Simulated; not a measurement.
# Zr4Pd12, LDA: a self-consistent calculation at fixed positions

Program: an electronic-structure code (development build), plane waves with its own PAW datasets. The cell is strained, with displaced atoms. It was generated, and needn't be a real material.

## Input

Lengths are in Å, energies in eV and positions fractional. Keys for the starting density, mixing and convergence are left out.

```yaml
crystal:
  lattice:
    - [2.658577, 4.86547, 0.013981]
    - [-3.049159, 5.090973, 0.015244]
    - [-0.002079, 0.027766, 9.721245]
  atoms:
    - { symbol: Zr, position: [0.032826, 0.935636, 0.998158] }
    - { symbol: Zr, position: [0.02272, 0.988108, 0.498466] }
    - { symbol: Zr, position: [0.311804, 0.354905, 0.26142] }
    - { symbol: Zr, position: [0.662335, 0.625505, 0.750682] }
    - { symbol: Pd, position: [0.870956, 0.85944, 0.266298] }
    - { symbol: Pd, position: [0.175316, 0.691951, 0.763211] }
    - { symbol: Pd, position: [0.307125, 0.888622, 0.239815] }
    - { symbol: Pd, position: [0.176245, 0.13881, 0.761852] }
    - { symbol: Pd, position: [0.815348, 0.393761, 0.207561] }
    - { symbol: Pd, position: [0.634793, 0.177982, 0.735954] }
    - { symbol: Pd, position: [0.536228, 0.498081, 0.006889] }
    - { symbol: Pd, position: [0.501479, 0.03048, 0.490696] }
    - { symbol: Pd, position: [0.016029, 0.473804, 0.022674] }
    - { symbol: Pd, position: [0.484717, 0.509041, 0.487426] }
    - { symbol: Pd, position: [0.504652, 0.001316, 0.980904] }
    - { symbol: Pd, position: [0.922228, 0.502883, 0.518205] }
kpoints:
  mp_grid: { grid: [4, 4, 2], shift: [0.5, 0.0, 0.0] }
magnetization:
  spin_polarized: false
scf:
  occupations: { method: fermi_dirac }
  lower_state_search: "off"
hamiltonian:
  pseudopotentials: { kind: paw }
  xc: lda
basis:
  ecutwfc: 420
```

## Result

- Free energy: -98452.8337 eV per cell, -6153.3021 eV per atom (its zero depends on the PAW datasets)
- Energy extrapolated to zero smearing: -98452.7505 eV per cell
- Valence electrons: 264
- k-points at the start of the run: 16
- Spin: not polarised

Electrons near each atom are the smooth valence density's integral over a sphere (radii in Å: Zr 1.40, Pd 1.40). The spheres may overlap, only waves up to 11 Å⁻¹ are summed, and the values aren't ionic charges.

| Atom | Electrons |
|---|---|
| Zr 1 | 10.06 |
| Zr 2 | 9.99 |
| Zr 3 | 10.00 |
| Zr 4 | 10.07 |
| Pd 5 | 17.41 |
| Pd 6 | 17.42 |
| Pd 7 | 17.39 |
| Pd 8 | 17.37 |
| Pd 9 | 17.62 |
| Pd 10 | 17.30 |
| Pd 11 | 17.51 |
| Pd 12 | 17.35 |
| Pd 13 | 17.56 |
| Pd 14 | 17.42 |
| Pd 15 | 17.32 |
| Pd 16 | 17.39 |

Long-wave Fourier components of the smooth valence density, as the integral over the cell of the density times exp(-iG·r), in electrons:

| h k l | d, Å | Re | Im |
|---|---|---|---|
| 0 0 1 | 9.721 | 4.21 | -0.92 |
| 0 1 0 | 5.117 | -4.73 | -0.06 |
| 1 1 0 | 4.967 | -0.57 | -9.32 |
| 0 0 2 | 4.861 | 1.43 | -3.97 |
| 1 0 0 | 4.781 | -7.47 | -0.65 |
| 0 1 1 | 4.534 | 6.17 | 4.29 |
| 0 1 -1 | 4.522 | -13.1 | -2.77 |
| 1 1 1 | 4.433 | -8.41 | -3.03 |
| 1 1 -1 | 4.412 | 7.45 | -9.15 |
| 1 0 1 | 4.295 | 13.2 | -12.6 |
| 1 0 -1 | 4.285 | -5.11 | 3.26 |
| 0 1 2 | 3.530 | -29.1 | 13.2 |
| 0 1 -2 | 3.519 | -14.2 | -16.8 |
| 1 1 2 | 3.484 | -30.3 | -3.42 |

This state isn't known to be the ground state.
